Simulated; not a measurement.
# SnK2Cl6, revPBE: a self-consistent calculation at fixed positions

Program: an electronic-structure code (development build), plane waves with its own PAW datasets. The cell matches entry 1010173 of the Crystallography Open Database, at 0.962 times its volume per atom.

## Input

Lengths are in Å, energies in eV and positions fractional. Keys for the starting density, mixing and convergence are left out.

```yaml
crystal:
  lattice:
    - [0.0, 4.92787203, 4.92787203]
    - [4.92787203, 0.0, 4.92787203]
    - [4.92787203, 4.92787203, 0.0]
  atoms:
    - { symbol: Sn, position: [0.0, 0.0, 0.0] }
    - { symbol: K, position: [0.25, 0.25, 0.25] }
    - { symbol: K, position: [0.75, 0.75, 0.75] }
    - { symbol: Cl, position: [0.755, 0.245, 0.245] }
    - { symbol: Cl, position: [0.245, 0.755, 0.245] }
    - { symbol: Cl, position: [0.245, 0.755, 0.755] }
    - { symbol: Cl, position: [0.755, 0.245, 0.755] }
    - { symbol: Cl, position: [0.245, 0.245, 0.755] }
    - { symbol: Cl, position: [0.755, 0.755, 0.245] }
kpoints:
  mp_grid: { grid: [3, 3, 3], shift: [0.0, 0.0, 0.0] }
magnetization:
  spin_polarized: false
scf:
  occupations: { method: fermi_dirac, width: 0.0201 }
  lower_state_search: "off"
hamiltonian:
  pseudopotentials: { kind: paw }
  xc: revpbe
basis:
  ecutwfc: 420
```

## Result

- Free energy: -15617.9736 eV per cell, -1735.3304 eV per atom (its zero depends on the PAW datasets)
- Energy extrapolated to zero smearing: -15617.9736 eV per cell
- Valence electrons: 74
- k-points at the start of the run: 4
- Spin: not polarised

Electrons near each atom are the smooth valence density's integral over a sphere (radii in Å: Sn 1.40, K 1.40, Cl 1.28). The spheres may overlap, only waves up to 11 Å⁻¹ are summed, and the values aren't ionic charges.

| Atom | Electrons |
|---|---|
| Sn 1 | 12.38 |
| K 2 | 7.79 |
| K 3 | 7.79 |
| Cl 4 | 6.26 |
| Cl 5 | 6.26 |
| Cl 6 | 6.26 |
| Cl 7 | 6.26 |
| Cl 8 | 6.26 |
| Cl 9 | 6.26 |

Long-wave Fourier components of the smooth valence density, as its integral over the cell times exp(-iG·r), in electrons:

| h k l | d, Å | Re | Im |
|---|---|---|---|
| 0 0 1 | 5.690 | 12.6 | 0.00 |
| 0 1 0 | 5.690 | 12.6 | 0.00 |
| 1 0 0 | 5.690 | 12.6 | 0.00 |
| 1 1 1 | 5.690 | 12.6 | 0.00 |
| 0 1 1 | 4.928 | 8.06 | 0.00 |
| 1 0 1 | 4.928 | 8.06 | 0.00 |
| 1 1 0 | 4.928 | 8.06 | 0.00 |
| 0 1 -1 | 3.485 | 11.8 | 0.00 |
| 1 0 -1 | 3.485 | 11.8 | 0.00 |
| 1 1 2 | 3.485 | 11.8 | 0.00 |
| 1 2 1 | 3.485 | 11.8 | 0.00 |
| 1 -1 0 | 3.485 | 11.8 | 0.00 |
| 2 1 1 | 3.485 | 11.8 | 0.00 |
| 0 1 2 | 2.972 | 7.76 | 0.00 |

This state isn't known to be the ground state.
